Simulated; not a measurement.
# La4I2Cd3, PBE: a self-consistent calculation at fixed positions

Program: an electronic-structure code (development build), plane waves with its own PAW datasets. The cell is a crystal's, with a point defect. It was generated, and needn't be a real material.

## Input

Lengths are in Å, energies in eV and positions fractional. Keys for the starting density, mixing and convergence are left out.

```yaml
crystal:
  lattice:
    - [4.329776, 0.00081, -0.00329]
    - [-2.164187, 3.81431, 0.003268]
    - [-0.014429, 0.008218, 19.350349]
  atoms:
    - { symbol: La, position: [0.024113, 0.031677, 0.401242] }
    - { symbol: La, position: [0.091036, 0.004969, 0.878104] }
    - { symbol: La, position: [0.013428, 0.024355, 0.099024] }
    - { symbol: La, position: [0.056919, 0.021599, 0.609441] }
    - { symbol: I, position: [0.640559, 0.299233, 0.244821] }
    - { symbol: I, position: [0.309277, 0.646838, 0.744822] }
    - { symbol: Cd, position: [0.660412, 0.326836, 0.499548] }
    - { symbol: Cd, position: [0.707219, 0.302163, 0.001877] }
    - { symbol: Cd, position: [0.295329, 0.671621, 0.503798] }
kpoints:
  mp_grid: { grid: [5, 5, 1], shift: [0.0, 0.0, 0.0] }
magnetization:
  spin_polarized: false
scf:
  occupations: { method: fermi_dirac }
  lower_state_search: "off"
hamiltonian:
  pseudopotentials: { kind: paw }
  xc: pbe
basis:
  ecutwfc: 420
```

## Result

- Free energy: -64792.5054 eV per cell, -7199.1673 eV per atom (its zero depends on the PAW datasets)
- Energy extrapolated to zero smearing: -64792.3294 eV per cell
- Valence electrons: 138
- k-points at the start of the run: 13
- Spin: not polarised

Electrons near each atom are the smooth valence density's integral over a sphere (radii in Å: La 1.40, I 1.40, Cd 1.40). The spheres may overlap, only waves up to 11 Å⁻¹ are summed, and the values aren't ionic charges.

| Atom | Electrons |
|---|---|
| La 1 | 8.22 |
| La 2 | 8.11 |
| La 3 | 8.15 |
| La 4 | 8.22 |
| I 5 | 15.07 |
| I 6 | 15.10 |
| Cd 7 | 19.25 |
| Cd 8 | 18.82 |
| Cd 9 | 19.26 |

Long-wave Fourier components of the smooth valence density, as its integral over the cell times exp(-iG·r), in electrons:

| h k l | d, Å | Re | Im |
|---|---|---|---|
| 0 0 1 | 19.350 | -20.3 | 1.92 |
| 0 0 2 | 9.675 | 34.2 | -3.18 |
| 0 0 3 | 6.450 | -19.8 | -1.81 |
| 0 0 4 | 4.838 | 53.2 | -0.76 |
| 0 0 5 | 3.870 | -14.3 | -5.20 |
| 0 1 0 | 3.815 | -8.49 | -19.5 |
| 1 0 0 | 3.766 | -8.00 | 5.01 |
| 1 -1 0 | 3.765 | -23.3 | -14.4 |
| 0 1 1 | 3.743 | -12.7 | -17.2 |
| 0 1 -1 | 3.742 | 31.1 | -11.7 |
| 1 0 -1 | 3.697 | -15.7 | 13.4 |
| 1 -1 -1 | 3.697 | 22.4 | -8.07 |
| 1 0 1 | 3.696 | 30.7 | 20.1 |
| 1 -1 1 | 3.695 | -12.4 | -7.20 |

This state isn't known to be the ground state.
